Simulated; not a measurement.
# TeO6Sm3, LDA: a self-consistent calculation at fixed positions

Program: an electronic-structure code (development build), plane waves with its own PAW datasets. The cell is a known structure type with other elements put in, at an estimated volume. It was generated, and needn't be a real material.

## Input

Lengths are in Å, energies in eV and positions fractional. Keys for the starting density, mixing and convergence are left out.

```yaml
crystal:
  lattice:
    - [3.79182272, 0.0, 0.0]
    - [-0.08218043, 5.72814384, 0.0]
    - [-1.61667276, -0.14026028, 7.01068184]
  atoms:
    - { symbol: Te, position: [0.0, 0.0, 0.0] }
    - { symbol: O, position: [0.13, 0.797, 0.793] }
    - { symbol: O, position: [0.87, 0.203, 0.207] }
    - { symbol: O, position: [0.162, 0.303, 0.885] }
    - { symbol: O, position: [0.838, 0.697, 0.115] }
    - { symbol: Sm, position: [0.0, 0.0, 0.5], spin: 5.0 }
    - { symbol: Sm, position: [0.3886, 0.4763, 0.2362], spin: 5.0 }
    - { symbol: Sm, position: [0.6114, 0.5237, 0.7638], spin: 5.0 }
    - { symbol: O, position: [0.484, 0.741, 0.478] }
    - { symbol: O, position: [0.516, 0.259, 0.522] }
kpoints:
  mp_grid: { grid: [5, 3, 3], shift: [0.0, 0.5, 0.5] }
magnetization:
  spin_polarized: true
  magnetic_field: 318.98
scf:
  occupations: { method: gaussian, width: 0.0532 }
hamiltonian:
  pseudopotentials: { kind: paw }
  xc: lda
basis:
  ecutwfc: 420
```

## Result

- Free energy: -34314.0221 eV per cell, -3431.4022 eV per atom (its zero depends on the PAW datasets)
- Energy extrapolated to zero smearing: -34314.0025 eV per cell
- Valence electrons: 100
- k-points at the start of the run: 23
- Spin: collinear
- Total spin moment of the cell: about 15.1 μB

Electrons near each atom are the smooth valence density's integral over a sphere (radii in Å: Te 1.40, O 0.95, Sm 1.40). The spheres may overlap, only waves up to 11 Å⁻¹ are summed, and the values aren't ionic charges. The spin moments are the program's own, from other spheres that don't overlap.

| Atom | Electrons | Spin moment, μB |
|---|---|---|
| Te 1 | 14.39 | -0.02 |
| O 2 | 5.67 | -0.09 |
| O 3 | 5.67 | -0.09 |
| O 4 | 5.62 | -0.09 |
| O 5 | 5.62 | -0.09 |
| Sm 6 | 13.71 | 5.05 |
| Sm 7 | 13.76 | 5.00 |
| Sm 8 | 13.76 | 5.00 |
| O 9 | 5.63 | -0.15 |
| O 10 | 5.63 | -0.15 |

Long-wave Fourier components of the smooth valence density, as its integral over the cell times exp(-iG·r), in electrons:

| h k l | d, Å | Re | Im |
|---|---|---|---|
| 0 0 1 | 7.011 | 2.88 | 0.00 |
| 0 1 0 | 5.727 | -0.45 | 0.00 |
| 0 1 -1 | 4.479 | 2.33 | 0.00 |
| 0 1 1 | 4.392 | -7.90 | 0.00 |
| 1 0 0 | 3.694 | 7.23 | 0.00 |
| 1 0 -1 | 3.622 | 15.4 | 0.00 |
| 0 0 2 | 3.505 | 3.10 | 0.00 |
| 1 -1 0 | 3.131 | 34.8 | 0.00 |
| 1 1 0 | 3.079 | 30.8 | 0.00 |
| 1 -1 -1 | 3.072 | -8.21 | 0.00 |
| 1 1 -1 | 3.050 | -13.8 | 0.00 |
| 0 1 -2 | 3.017 | 30.9 | 0.00 |
| 1 0 1 | 3.002 | 13.6 | 0.00 |
| 0 1 2 | 2.963 | 32.6 | 0.00 |

This state isn't known to be the ground state. An open f shell has many self-consistent states, and a run often ends in a higher one.
